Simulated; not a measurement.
# Ho2Mo10, PBE: a self-consistent calculation at fixed positions

Program: an electronic-structure code (development build), plane waves with its own PAW datasets. The cell is a known structure type with other elements put in, at an estimated volume. It was generated, and needn't be a real material.

## Input

Lengths are in Å, energies in eV and positions fractional. Keys for the starting density, mixing and convergence are left out.

```yaml
crystal:
  lattice:
    - [5.17216676, 8.9584526, 0.0]
    - [-2.58608338, 4.4792263, 0.0]
    - [0.0, 0.0, 4.36068274]
  atoms:
    - { symbol: Ho, position: [0.0, 0.0, 0.0], spin: 4.0 }
    - { symbol: Ho, position: [0.5, 0.0, 0.0], spin: -4.0 }
    - { symbol: Mo, position: [0.16665, 0.3334, 0.0], spin: 2.0 }
    - { symbol: Mo, position: [0.66665, 0.3334, 0.0], spin: -2.0 }
    - { symbol: Mo, position: [0.3333, 0.6667, 0.0], spin: 2.0 }
    - { symbol: Mo, position: [0.8333, 0.6667, 0.0], spin: -2.0 }
    - { symbol: Mo, position: [0.25, 0.5, 0.5], spin: 2.0 }
    - { symbol: Mo, position: [0.75, 0.5, 0.5], spin: -2.0 }
    - { symbol: Mo, position: [0.25, 0.0, 0.5], spin: 2.0 }
    - { symbol: Mo, position: [0.75, 0.0, 0.5], spin: -2.0 }
    - { symbol: Mo, position: [0.0, 0.5, 0.5], spin: 2.0 }
    - { symbol: Mo, position: [0.5, 0.5, 0.5], spin: -2.0 }
kpoints:
  mp_grid: { grid: [2, 4, 4], shift: [0.0, 0.0, 0.5] }
magnetization:
  spin_polarized: true
scf:
  occupations: { method: fermi_dirac, width: 0.0228 }
hamiltonian:
  pseudopotentials: { kind: paw }
  xc: pbe
basis:
  ecutwfc: 420
```

## Result

- Free energy: -72193.6033 eV per cell, -6016.1336 eV per atom (its zero depends on the PAW datasets)
- Energy extrapolated to zero smearing: -72193.5848 eV per cell
- Valence electrons: 182
- k-points at the start of the run: 16 (the crystal's symmetry wasn't imposed)
- Spin: collinear
- Total spin moment of the cell: about 0.0 μB

Electrons near each atom are the smooth valence density's integral over a sphere (radii in Å: Ho 1.40, Mo 1.40). The spheres may overlap, only waves up to 11 Å⁻¹ are summed, and the values aren't ionic charges. The spin moments are the program's own, from other spheres that don't overlap.

| Atom | Electrons | Spin moment, μB |
|---|---|---|
| Ho 1 | 19.00 | 3.79 |
| Ho 2 | 19.00 | -3.79 |
| Mo 3 | 13.06 | 0.01 |
| Mo 4 | 13.06 | -0.01 |
| Mo 5 | 13.06 | -0.01 |
| Mo 6 | 13.06 | 0.01 |
| Mo 7 | 13.17 | 0.00 |
| Mo 8 | 13.17 | 0.00 |
| Mo 9 | 13.17 | 0.00 |
| Mo 10 | 13.17 | 0.00 |
| Mo 11 | 13.17 | 0.00 |
| Mo 12 | 13.17 | 0.00 |

Long-wave Fourier components of the smooth valence density, as its integral over the cell times exp(-iG·r), in electrons:

| h k l | d, Å | Re | Im |
|---|---|---|---|
| 0 1 0 | 4.479 | -8.68 | 0.01 |
| 2 0 0 | 4.479 | -8.68 | -0.01 |
| 2 1 0 | 4.479 | -8.67 | 0.00 |
| 0 0 1 | 4.361 | 12.4 | 0.00 |
| 0 1 1 | 3.124 | 27.7 | 0.01 |
| 0 1 -1 | 3.124 | 27.7 | 0.01 |
| 2 0 1 | 3.124 | 27.7 | -0.01 |
| 2 0 -1 | 3.124 | 27.7 | -0.01 |
| 2 1 1 | 3.124 | 27.7 | 0.00 |
| 2 1 -1 | 3.124 | 27.7 | 0.00 |
| 2 -1 0 | 2.586 | 37.1 | 0.02 |
| 2 2 0 | 2.586 | 37.1 | -0.01 |
| 4 1 0 | 2.586 | 37.1 | 0.01 |
| 0 2 0 | 2.240 | 42.2 | 0.01 |

This state isn't known to be the ground state. An open f shell has many self-consistent states, and a run often ends in a higher one.
